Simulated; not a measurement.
# Cs2Se2Na2Br12Cd4, r2SCAN: a self-consistent calculation at fixed positions

Program: an electronic-structure code (development build), plane waves with its own PAW datasets. The cell is a stack of two films. It was generated, and needn't be a real material.

## Input

Lengths are in Å, energies in eV and positions fractional. Keys for the starting density, mixing and convergence are left out.

```yaml
crystal:
  lattice:
    - [4.559726, -0.03955, -0.061345]
    - [-0.082434, 9.414952, 0.178268]
    - [-0.216959, 0.302493, 15.950839]
  atoms:
    - { symbol: Cs, position: [0.065432, 0.320667, 0.065314] }
    - { symbol: Cs, position: [0.583269, 0.67682, 0.11503] }
    - { symbol: Se, position: [0.061606, 0.917329, 0.21554] }
    - { symbol: Se, position: [0.576303, 0.349246, 0.237501] }
    - { symbol: Na, position: [0.584792, 0.070044, 0.16015] }
    - { symbol: Na, position: [0.076702, 0.93239, 0.030688] }
    - { symbol: Br, position: [0.882905, 0.064958, 0.359446] }
    - { symbol: Br, position: [0.37624, 0.329961, 0.548619] }
    - { symbol: Br, position: [0.964109, 0.581043, 0.893044] }
    - { symbol: Br, position: [0.466828, 0.826307, 0.70693] }
    - { symbol: Br, position: [0.904362, 0.912017, 0.549976] }
    - { symbol: Br, position: [0.393527, 0.492735, 0.356713] }
    - { symbol: Br, position: [0.956788, 0.411691, 0.718036] }
    - { symbol: Br, position: [0.442534, 0.993969, 0.901656] }
    - { symbol: Br, position: [0.890083, 0.699972, 0.368493] }
    - { symbol: Br, position: [0.411797, 0.697925, 0.532798] }
    - { symbol: Br, position: [0.949458, 0.213633, 0.888692] }
    - { symbol: Br, position: [0.445311, 0.185919, 0.728975] }
    - { symbol: Cd, position: [0.198221, 0.906707, 0.426433] }
    - { symbol: Cd, position: [0.681998, 0.505659, 0.478611] }
    - { symbol: Cd, position: [0.666788, 0.409629, 0.827843] }
    - { symbol: Cd, position: [0.174642, 0.004782, 0.782825] }
kpoints:
  mp_grid: { grid: [4, 2, 2], shift: [0.5, 0.0, 0.5] }
magnetization:
  spin_polarized: false
scf:
  occupations: { method: fermi_dirac }
  lower_state_search: "off"
hamiltonian:
  pseudopotentials: { kind: paw }
  xc: r2scan
basis:
  ecutwfc: 500
```

## Result

- Free energy: -91897.6110 eV per cell, -4177.1641 eV per atom (its zero depends on the PAW datasets)
- Energy extrapolated to zero smearing: -91897.4040 eV per cell
- Valence electrons: 232
- k-points at the start of the run: 8
- Spin: not polarised

Electrons near each atom are the smooth valence density's integral over a sphere (radii in Å: Cs 1.40, Se 1.40, Na 1.40, Br 1.40, Cd 1.40). The spheres may overlap, only waves up to 11 Å⁻¹ are summed, and the values aren't ionic charges.

| Atom | Electrons |
|---|---|
| Cs 1 | 6.71 |
| Cs 2 | 6.68 |
| Se 3 | 14.92 |
| Se 4 | 14.86 |
| Na 5 | 8.29 |
| Na 6 | 8.25 |
| Br 7 | 6.16 |
| Br 8 | 6.11 |
| Br 9 | 6.20 |
| Br 10 | 6.07 |
| Br 11 | 6.13 |
| Br 12 | 6.17 |
| Br 13 | 6.33 |
| Br 14 | 6.38 |
| Br 15 | 6.21 |
| Br 16 | 6.17 |
| Br 17 | 6.30 |
| Br 18 | 6.31 |
| Cd 19 | 18.91 |
| Cd 20 | 18.99 |
| Cd 21 | 19.10 |
| Cd 22 | 19.11 |

Long-wave Fourier components of the smooth valence density, as its integral over the cell times exp(-iG·r), in electrons:

| h k l | d, Å | Re | Im |
|---|---|---|---|
| 0 0 1 | 15.938 | -12.5 | -1.57 |
| 0 1 0 | 9.409 | 13.0 | -3.99 |
| 0 1 1 | 8.239 | 28.1 | -27.1 |
| 0 1 -1 | 7.972 | -3.15 | -16.3 |
| 0 0 2 | 7.969 | -16.9 | 29.9 |
| 0 1 2 | 6.197 | -14.6 | 17.7 |
| 0 1 -2 | 5.971 | -17.8 | 32.5 |
| 0 0 3 | 5.313 | -55.2 | -24.8 |
| 0 2 0 | 4.704 | 51.0 | 50.8 |
| 0 1 3 | 4.702 | 22.8 | -7.10 |
| 0 2 1 | 4.559 | -0.67 | 0.37 |
| 1 0 0 | 4.558 | -0.78 | 0.64 |
| 0 1 -3 | 4.554 | -3.43 | 21.7 |
| 0 2 -1 | 4.467 | -13.1 | -12.6 |

This state isn't known to be the ground state.
